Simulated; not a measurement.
# Cs4F8O2Te2, a composed functional: a self-consistent calculation at fixed positions

Program: an electronic-structure code (development build), plane waves with its own PAW datasets. The cell is strained, with displaced atoms. It was generated, and needn't be a real material.

## Input

Lengths are in Å, energies in eV and positions fractional. Keys for the starting density, mixing and convergence are left out.

```yaml
crystal:
  lattice:
    - [6.790057, -0.054512, -0.0225]
    - [3.454631, -7.436934, 0.14244]
    - [0.024099, 0.150556, -6.850052]
  atoms:
    - { symbol: Cs, position: [0.572733, 0.880296, 0.752717] }
    - { symbol: Cs, position: [0.436291, 0.123884, 0.247421] }
    - { symbol: F, position: [0.116012, 0.22745, 0.957639] }
    - { symbol: F, position: [0.897963, 0.776748, 0.448963] }
    - { symbol: F, position: [0.327778, 0.781752, 0.051217] }
    - { symbol: F, position: [0.65645, 0.214032, 0.55685] }
    - { symbol: F, position: [0.878118, 0.78417, 0.050557] }
    - { symbol: F, position: [0.118083, 0.222209, 0.557154] }
    - { symbol: F, position: [0.647532, 0.233539, 0.944172] }
    - { symbol: F, position: [0.336525, 0.781583, 0.443786] }
    - { symbol: Cs, position: [0.218158, 0.524794, 0.744819] }
    - { symbol: Cs, position: [0.772767, 0.489795, 0.249094] }
    - { symbol: O, position: [0.793529, 0.446231, 0.740606] }
    - { symbol: O, position: [0.242251, 0.542542, 0.257179] }
    - { symbol: Te, position: [0.878678, 0.215319, 0.746511] }
    - { symbol: Te, position: [0.105915, 0.80338, 0.256564] }
kpoints:
  mp_grid: { grid: [3, 3, 3], shift: [0.5, 0.5, 0.5] }
magnetization:
  spin_polarized: false
scf:
  occupations: { method: fermi_dirac }
  lower_state_search: "off"
hamiltonian:
  pseudopotentials: { kind: paw }
  xc: { exchange: { rpbe: 0.73, pbe: 0.27 }, correlation: lyp }
basis:
  ecutwfc: 420
```

## Result

- Free energy: -44291.9096 eV per cell, -2768.2444 eV per atom (its zero depends on the PAW datasets)
- Energy extrapolated to zero smearing: -44291.9096 eV per cell
- Valence electrons: 136
- k-points at the start of the run: 14
- Spin: not polarised

Electrons near each atom are the smooth valence density's integral over a sphere (radii in Å: Cs 1.40, F 0.96, O 0.95, Te 1.40). The spheres may overlap, only waves up to 11 Å⁻¹ are summed, and the values aren't ionic charges.

| Atom | Electrons |
|---|---|
| Cs 1 | 6.70 |
| Cs 2 | 6.71 |
| F 3 | 6.69 |
| F 4 | 6.74 |
| F 5 | 6.73 |
| F 6 | 6.73 |
| F 7 | 6.70 |
| F 8 | 6.72 |
| F 9 | 6.73 |
| F 10 | 6.74 |
| Cs 11 | 6.70 |
| Cs 12 | 6.69 |
| O 13 | 5.81 |
| O 14 | 5.63 |
| Te 15 | 14.78 |
| Te 16 | 14.43 |

Long-wave Fourier components of the smooth valence density, as its integral over the cell times exp(-iG·r), in electrons:

| h k l | d, Å | Re | Im |
|---|---|---|---|
| 0 1 0 | 7.404 | 2.10 | -0.52 |
| 0 0 1 | 6.845 | -1.08 | 0.10 |
| 1 1 0 | 6.210 | 16.4 | 1.28 |
| 1 0 0 | 6.134 | 18.1 | 0.01 |
| 0 1 -1 | 5.137 | -34.7 | 0.79 |
| 0 1 1 | 4.922 | 34.4 | -1.85 |
| 1 1 -1 | 4.625 | -18.6 | 0.53 |
| 1 0 1 | 4.625 | -23.5 | 0.69 |
| 1 1 1 | 4.574 | 16.7 | -1.75 |
| 1 0 -1 | 4.514 | 21.0 | 0.08 |
| 1 2 0 | 4.024 | -19.1 | 2.37 |
| 1 -1 0 | 3.962 | -23.2 | -1.82 |
| 0 2 0 | 3.702 | -45.6 | 3.39 |
| 1 2 -1 | 3.516 | -28.1 | 0.90 |

This state isn't known to be the ground state.
